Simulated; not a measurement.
# PrBr2, CAM-B3LYP: a self-consistent calculation at fixed positions

Program: an electronic-structure code (development build), plane waves with its own PAW datasets. The system is an isolated atom, molecule or cluster in a periodic box.

## Input

Lengths are in Å, energies in eV and positions fractional. Keys for the starting density, mixing and convergence are left out.

```yaml
crystal:
  lattice:
    - [13.036324, 0.0, 0.0]
    - [0.0, 13.036324, 0.0]
    - [0.0, 0.0, 13.036324]
  atoms:
    - { symbol: Pr, position: [0.5, 0.5, 0.5], spin: 2 }
    - { symbol: Br, position: [0.5, 0.5, 0.725787702] }
    - { symbol: Br, position: [0.5, 0.5, 0.274212298] }
kpoints:
  mp_grid: { grid: [1, 1, 1], shift: [0, 0, 0] }
magnetization:
  spin_polarized: true
scf:
  occupations: { method: methfessel_paxton, width: 0.0144 }
hamiltonian:
  pseudopotentials: { kind: paw }
  xc: cam_b3lyp
basis:
  ecutwfc: 420
```

## Result

- Free energy: -12556.0508 eV per cell, -4185.3503 eV per atom (its zero depends on the PAW datasets)
- Energy extrapolated to zero smearing: -12556.0508 eV per cell
- Valence electrons: 27
- k-points at the start of the run: 1
- Spin: collinear
- Total spin moment of the cell: about 3.0 μB

Electrons near each atom are the smooth valence density's integral over a sphere (radii in Å: Pr 1.40, Br 1.40). The spheres may overlap, only waves up to 11 Å⁻¹ are summed, and the values aren't ionic charges. The spin moments are the program's own, from other spheres that don't overlap.

| Atom | Electrons | Spin moment, μB |
|---|---|---|
| Pr 1 | 10.50 | 2.89 |
| Br 2 | 6.07 | -0.01 |
| Br 3 | 6.07 | -0.01 |

Long-wave Fourier components of the smooth valence density, as its integral over the cell times exp(-iG·r), in electrons:

| h k l | d, Å | Re | Im |
|---|---|---|---|
| 0 0 1 | 13.036 | -13.6 | 0.00 |
| 0 1 0 | 13.036 | -25.8 | 0.00 |
| 1 0 0 | 13.036 | -25.8 | 0.00 |
| 0 1 1 | 9.218 | 13.1 | 0.00 |
| 0 1 -1 | 9.218 | 13.1 | 0.00 |
| 1 0 1 | 9.218 | 13.1 | 0.00 |
| 1 0 -1 | 9.218 | 13.1 | 0.00 |
| 1 1 0 | 9.218 | 24.6 | 0.00 |
| 1 -1 0 | 9.218 | 24.6 | 0.00 |
| 1 1 1 | 7.527 | -12.6 | 0.00 |
| 1 1 -1 | 7.527 | -12.6 | 0.00 |
| 1 -1 1 | 7.527 | -12.6 | 0.00 |
| 1 -1 -1 | 7.527 | -12.6 | 0.00 |
| 0 0 2 | 6.518 | -1.86 | 0.00 |

A later search on this cell and these settings reached a state 19 meV per atom lower, so the state above isn't the ground state.
